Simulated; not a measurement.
# As4Er2Ni8, PBE: a self-consistent calculation at fixed positions

Program: an electronic-structure code (development build), plane waves with its own PAW datasets. The cell is strained, with displaced atoms. It was generated, and needn't be a real material.

## Input

Lengths are in Å, energies in eV and positions fractional. Keys for the starting density, mixing and convergence are left out.

```yaml
crystal:
  lattice:
    - [7.222084, 0.158485, -0.018869]
    - [0.158485, 7.025308, 0.031296]
    - [-0.009824, 0.016295, 3.714424]
  atoms:
    - { symbol: As, position: [0.207649, 0.775833, 0.000353] }
    - { symbol: As, position: [0.719616, 0.709846, 0.518353] }
    - { symbol: As, position: [0.775812, 0.209454, 0.031887] }
    - { symbol: As, position: [0.286961, 0.28964, 0.493709] }
    - { symbol: Er, position: [0.99379, 0.000928, 0.482778] }
    - { symbol: Er, position: [0.497765, 0.521375, 0.025489] }
    - { symbol: Ni, position: [0.352212, 0.095523, 0.981032] }
    - { symbol: Ni, position: [0.400204, 0.836456, 0.496751] }
    - { symbol: Ni, position: [0.656426, 0.908596, 0.046574] }
    - { symbol: Ni, position: [0.601524, 0.145117, 0.484842] }
    - { symbol: Ni, position: [0.847013, 0.401283, 0.508583] }
    - { symbol: Ni, position: [0.896028, 0.643764, 0.002584] }
    - { symbol: Ni, position: [0.147716, 0.600171, 0.500966] }
    - { symbol: Ni, position: [0.084939, 0.351409, 0.005177] }
kpoints:
  mp_grid: { grid: [3, 3, 5], shift: [0.5, 0.5, 0.0] }
magnetization:
  spin_polarized: false
scf:
  occupations: { method: fermi_dirac }
  lower_state_search: "off"
hamiltonian:
  pseudopotentials: { kind: paw }
  xc: pbe
basis:
  ecutwfc: 420
```

## Result

- Free energy: -90321.7468 eV per cell, -6451.5533 eV per atom (its zero depends on the PAW datasets)
- Energy extrapolated to zero smearing: -90321.1098 eV per cell
- Valence electrons: 248
- k-points at the start of the run: 23
- Spin: not polarised

Electrons near each atom are the smooth valence density's integral over a sphere (radii in Å: As 1.40, Er 1.40, Ni 1.38). The spheres may overlap, only waves up to 11 Å⁻¹ are summed, and the values aren't ionic charges.

| Atom | Electrons |
|---|---|
| As 1 | 14.67 |
| As 2 | 14.73 |
| As 3 | 14.76 |
| As 4 | 14.54 |
| Er 5 | 20.20 |
| Er 6 | 20.22 |
| Ni 7 | 17.94 |
| Ni 8 | 17.94 |
| Ni 9 | 18.10 |
| Ni 10 | 18.09 |
| Ni 11 | 18.06 |
| Ni 12 | 18.14 |
| Ni 13 | 18.13 |
| Ni 14 | 17.95 |

Long-wave Fourier components of the smooth valence density, as its integral over the cell times exp(-iG·r), in electrons:

| h k l | d, Å | Re | Im |
|---|---|---|---|
| 1 0 0 | 7.217 | 1.07 | 3.63 |
| 0 1 0 | 7.020 | -1.67 | 3.39 |
| 1 1 0 | 5.148 | -20.1 | 0.29 |
| 1 -1 0 | 4.924 | -24.8 | 4.07 |
| 0 0 1 | 3.714 | -0.89 | -9.96 |
| 2 0 0 | 3.608 | -7.51 | 1.91 |
| 0 2 0 | 3.510 | -5.70 | -8.21 |
| 1 0 -1 | 3.310 | -13.1 | -2.56 |
| 0 1 1 | 3.295 | -8.65 | -2.61 |
| 1 0 1 | 3.295 | -2.53 | 3.07 |
| 0 1 -1 | 3.271 | -7.10 | 3.97 |
| 2 1 0 | 3.269 | 3.11 | -1.40 |
| 1 2 0 | 3.213 | 7.07 | 9.43 |
| 2 -1 0 | 3.153 | -5.62 | -1.48 |

This state isn't known to be the ground state.
